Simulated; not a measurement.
# N2Er3In2Ho3, a composed functional: a self-consistent calculation at fixed positions

Program: an electronic-structure code (development build), plane waves with its own PAW datasets. The cell is a stack of two films. It was generated, and needn't be a real material.

## Input

Lengths are in Å, energies in eV and positions fractional. Keys for the starting density, mixing and convergence are left out.

```yaml
crystal:
  lattice:
    - [4.746273, 0.005771, -0.09242]
    - [0.005771, 4.792077, 0.009057]
    - [-0.198725, 0.019475, 10.277373]
  atoms:
    - { symbol: "N", position: [0.706361, 0.322447, 0.346501] }
    - { symbol: Er, position: [0.693888, 0.849869, 0.347273], spin: 3.0 }
    - { symbol: Er, position: [0.727143, 0.341843, 0.103982], spin: -3.0 }
    - { symbol: Er, position: [0.215613, 0.335726, 0.346534], spin: 3.0 }
    - { symbol: In, position: [0.198312, 0.856047, 0.117073] }
    - { symbol: In, position: [0.50258, 0.528045, 0.848026] }
    - { symbol: "N", position: [0.007688, 0.019624, 0.611333] }
    - { symbol: Ho, position: [0.025541, 0.040208, 0.849911], spin: 4.0 }
    - { symbol: Ho, position: [0.523075, 0.010976, 0.625327], spin: 4.0 }
    - { symbol: Ho, position: [0.002103, 0.548108, 0.615131], spin: 4.0 }
kpoints:
  mp_grid: { grid: [4, 4, 2], shift: [0.0, 0.5, 0.5] }
magnetization:
  spin_polarized: true
scf:
  occupations: { method: fermi_dirac, width: 0.0602 }
hamiltonian:
  pseudopotentials: { kind: paw }
  xc: { exchange: { rpbe: 0.24, pbe: 0.76 }, correlation: pbe }
basis:
  ecutwfc: 420
```

## Result

- Free energy: -82209.7467 eV per cell, -8220.9747 eV per atom (its zero depends on the PAW datasets)
- Energy extrapolated to zero smearing: -82209.5917 eV per cell
- Valence electrons: 165
- k-points at the start of the run: 16
- Spin: collinear
- Total spin moment of the cell: about 13.5 μB

Electrons near each atom are the smooth valence density's integral over a sphere (radii in Å: N 1.02, Er 1.40, In 1.40, Ho 1.40). The spheres may overlap, only waves up to 11 Å⁻¹ are summed, and the values aren't ionic charges. The spin moments are the program's own, from other spheres that don't overlap.

| Atom | Electrons | Spin moment, μB |
|---|---|---|
| N 1 | 4.78 | 0.02 |
| Er 2 | 20.05 | 2.53 |
| Er 3 | 19.92 | -2.51 |
| Er 4 | 20.04 | 2.54 |
| In 5 | 11.55 | 0.01 |
| In 6 | 11.57 | 0.00 |
| N 7 | 4.80 | 0.00 |
| Ho 8 | 18.91 | 3.51 |
| Ho 9 | 19.03 | 3.54 |
| Ho 10 | 19.01 | 3.53 |

Long-wave Fourier components of the smooth valence density, as its integral over the cell times exp(-iG·r), in electrons:

| h k l | d, Å | Re | Im |
|---|---|---|---|
| 0 0 1 | 10.271 | -14.9 | -2.70 |
| 0 0 2 | 5.136 | -14.7 | -2.15 |
| 0 1 0 | 4.792 | 7.44 | -11.0 |
| 1 0 0 | 4.744 | 8.22 | 11.1 |
| 1 0 -1 | 4.372 | -5.54 | -7.52 |
| 0 1 1 | 4.349 | -9.88 | 3.99 |
| 0 1 -1 | 4.336 | 5.81 | -18.4 |
| 1 0 1 | 4.244 | 9.70 | 11.4 |
| 1 0 -2 | 3.554 | -6.33 | 4.57 |
| 0 1 2 | 3.510 | -1.35 | 3.64 |
| 0 1 -2 | 3.497 | -7.17 | -3.73 |
| 0 0 3 | 3.424 | 21.7 | 2.43 |
| 1 0 2 | 3.419 | 9.39 | 1.38 |
| 1 1 0 | 3.376 | -6.78 | -1.27 |

A later search on this cell and these settings reached a state 2.3 meV per atom lower, so the state above isn't the ground state. An open f shell has many self-consistent states, and a run often ends in a higher one.
